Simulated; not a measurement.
# Se2LuCs, a composed functional: a self-consistent calculation at fixed positions

Program: an electronic-structure code (development build), plane waves with its own PAW datasets. The cell is a known structure type with other elements put in, then strained and with its atoms displaced. It was generated, and needn't be a real material.

## Input

Lengths are in Å, energies in eV and positions fractional. Keys for the starting density, mixing and convergence are left out.

```yaml
crystal:
  lattice:
    - [4.257982, 0.016374, -0.013399]
    - [-2.114811, 3.699801, -0.016413]
    - [-0.034994, -2.52286, 8.164391]
  atoms:
    - { symbol: Se, position: [0.17076, 0.404862, 0.683355] }
    - { symbol: Se, position: [0.729299, 0.571819, 0.341093] }
    - { symbol: Lu, position: [0.525867, 0.036003, 0.501442] }
    - { symbol: Cs, position: [0.984277, 0.973773, 0.011393] }
kpoints:
  mp_grid: { grid: [5, 5, 3], shift: [0.0, 0.0, 0.5] }
magnetization:
  spin_polarized: false
scf:
  occupations: { method: methfessel_paxton, width: 0.0103 }
  lower_state_search: "off"
hamiltonian:
  pseudopotentials: { kind: paw }
  xc:
    exchange: { pbe: { weight: 1.0, kappa: 0.505, mu: 0.2624 } }
    correlation: lda
basis:
  ecutwfc: 420
```

## Result

- Free energy: -31662.0299 eV per cell, -7915.5075 eV per atom (its zero depends on the PAW datasets)
- Energy extrapolated to zero smearing: -31662.0299 eV per cell
- Valence electrons: 66
- k-points at the start of the run: 38
- Spin: not polarised

Electrons near each atom are the smooth valence density's integral over a sphere (radii in Å: Se 1.40, Lu 1.40, Cs 1.40). The spheres may overlap, only waves up to 11 Å⁻¹ are summed, and the values aren't ionic charges.

| Atom | Electrons |
|---|---|
| Se 1 | 15.19 |
| Se 2 | 15.23 |
| Lu 3 | 22.89 |
| Cs 4 | 6.71 |

Long-wave Fourier components of the smooth valence density, as its integral over the cell times exp(-iG·r), in electrons:

| h k l | d, Å | Re | Im |
|---|---|---|---|
| 0 0 1 | 8.148 | -30.3 | 0.81 |
| 0 0 2 | 4.074 | 10.4 | 1.14 |
| 0 1 -1 | 3.672 | -15.1 | 4.97 |
| 1 0 0 | 3.656 | -10.2 | 4.89 |
| 1 -1 0 | 3.639 | -6.70 | 0.49 |
| 1 0 -1 | 3.557 | 1.06 | -11.0 |
| 0 1 0 | 3.536 | 1.19 | -5.10 |
| 1 -1 1 | 3.525 | -1.06 | -3.46 |
| 0 1 -2 | 3.188 | 40.5 | 1.97 |
| 1 0 1 | 3.152 | 37.9 | 1.24 |
| 1 -1 -1 | 3.152 | 35.4 | 6.08 |
| 1 0 -2 | 2.969 | -0.02 | 10.3 |
| 1 -1 2 | 2.942 | -1.09 | -0.21 |
| 0 1 1 | 2.937 | 4.79 | 4.20 |

This state isn't known to be the ground state.
